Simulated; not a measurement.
# CrNaS2, PBE0: a self-consistent calculation at fixed positions

Program: an electronic-structure code (development build), plane waves with its own PAW datasets. The cell is a known structure type with other elements put in, at an estimated volume. It was generated, and needn't be a real material.

## Input

Lengths are in Å, energies in eV and positions fractional. Keys for the starting density, mixing and convergence are left out.

```yaml
crystal:
  lattice:
    - [1.697495, 2.940145, 0.0]
    - [-1.697495, 2.940145, 0.0]
    - [-1.697495, 0.980045, 6.713643]
  atoms:
    - { symbol: Cr, position: [0.0, 0.0, 0.0], spin: 3.0 }
    - { symbol: Na, position: [0.5, 0.0, 0.5] }
    - { symbol: S, position: [0.274, 0.452, 0.822] }
    - { symbol: S, position: [0.726, 0.548, 0.178] }
kpoints:
  mp_grid: { grid: [6, 6, 3], shift: [0, 0, 0] }
magnetization:
  spin_polarized: true
scf:
  occupations: { method: fermi_dirac }
hamiltonian:
  pseudopotentials: { kind: paw }
  xc: pbe0
basis:
  ecutwfc: 420
```

## Result

- Free energy: -6673.3762 eV per cell, -1668.3441 eV per atom (its zero depends on the PAW datasets)
- Energy extrapolated to zero smearing: -6673.3762 eV per cell
- Valence electrons: 35
- k-points at the start of the run: 34
- Spin: collinear
- Total spin moment of the cell: about 3.0 μB

Electrons near each atom are the smooth valence density's integral over a sphere (radii in Å: Cr 1.40, Na 1.40, S 1.32). The spheres may overlap, only waves up to 11 Å⁻¹ are summed, and the values aren't ionic charges. The spin moments are the program's own, from other spheres that don't overlap.

| Atom | Electrons | Spin moment, μB |
|---|---|---|
| Cr 1 | 13.89 | 2.67 |
| Na 2 | 8.27 | 0.01 |
| S 3 | 5.64 | -0.04 |
| S 4 | 5.64 | -0.04 |

Long-wave Fourier components of the smooth valence density, as its integral over the cell times exp(-iG·r), in electrons:

| h k l | d, Å | Re | Im |
|---|---|---|---|
| 0 0 1 | 6.714 | 8.99 | 0.00 |
| 0 0 2 | 3.357 | 12.9 | 0.00 |
| 0 1 1 | 2.909 | 1.84 | 0.00 |
| 1 0 0 | 2.909 | 1.84 | 0.00 |
| 1 1 0 | 2.909 | 1.84 | 0.00 |
| 0 1 0 | 2.822 | 10.9 | 0.00 |
| 1 0 -1 | 2.822 | 10.9 | 0.00 |
| 1 1 1 | 2.822 | 10.9 | 0.00 |
| 0 1 2 | 2.539 | 17.6 | 0.00 |
| 1 0 1 | 2.539 | 17.6 | 0.00 |
| 1 1 -1 | 2.539 | 17.6 | 0.00 |
| 1 1 2 | 2.375 | -0.28 | 0.00 |
| 0 1 -1 | 2.375 | -0.28 | 0.00 |
| 1 0 -2 | 2.375 | -0.28 | 0.00 |

This state isn't known to be the ground state. A hybrid can settle in a wrong state on a partly filled d or f shell, so these values are doubtful.
